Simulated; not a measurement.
# SMg, PBE: a self-consistent calculation at fixed positions

Program: an electronic-structure code (development build), plane waves with its own PAW datasets. The cell is a known structure type with other elements put in, at an estimated volume. It was generated, and needn't be a real material.

## Input

Lengths are in Å, energies in eV and positions fractional. Keys for the starting density, mixing and convergence are left out.

```yaml
crystal:
  lattice:
    - [3.605354, 0.0, 0.0]
    - [0.0, 3.605354, 0.0]
    - [0.0, 0.0, 3.605354]
  atoms:
    - { symbol: S, position: [0.5, 0.5, 0.5] }
    - { symbol: Mg, position: [0.0, 0.0, 0.0] }
kpoints:
  mp_grid: { grid: [5, 5, 5], shift: [0.5, 0.5, 0.5] }
magnetization:
  spin_polarized: false
scf:
  occupations: { method: fermi_dirac }
  lower_state_search: "off"
hamiltonian:
  pseudopotentials: { kind: paw }
  xc: pbe
basis:
  ecutwfc: 420
```

## Result

- Free energy: -2827.0102 eV per cell, -1413.5051 eV per atom (its zero depends on the PAW datasets)
- Energy extrapolated to zero smearing: -2827.0043 eV per cell
- Valence electrons: 16
- k-points at the start of the run: 10
- Spin: not polarised

Electrons near each atom are the smooth valence density's integral over a sphere (radii in Å: S 1.32, Mg 1.40). The spheres may overlap, only waves up to 11 Å⁻¹ are summed, and the values aren't ionic charges.

| Atom | Electrons |
|---|---|
| S 1 | 5.17 |
| Mg 2 | 8.47 |

Long-wave Fourier components of the smooth valence density, as its integral over the cell times exp(-iG·r), in electrons:

| h k l | d, Å | Re | Im |
|---|---|---|---|
| 0 0 1 | 3.605 | 3.99 | 0.00 |
| 0 1 0 | 3.605 | 3.99 | 0.00 |
| 1 0 0 | 3.605 | 3.99 | 0.00 |
| 0 1 1 | 2.549 | 8.35 | 0.00 |
| 0 1 -1 | 2.549 | 8.35 | 0.00 |
| 1 0 1 | 2.549 | 8.35 | 0.00 |
| 1 0 -1 | 2.549 | 8.35 | 0.00 |
| 1 1 0 | 2.549 | 8.35 | 0.00 |
| 1 -1 0 | 2.549 | 8.35 | 0.00 |
| 1 1 1 | 2.082 | 5.04 | 0.00 |
| 1 1 -1 | 2.082 | 5.04 | 0.00 |
| 1 -1 1 | 2.082 | 5.04 | 0.00 |
| 1 -1 -1 | 2.082 | 5.04 | 0.00 |
| 0 0 2 | 1.803 | 5.77 | 0.00 |

This state isn't known to be the ground state.
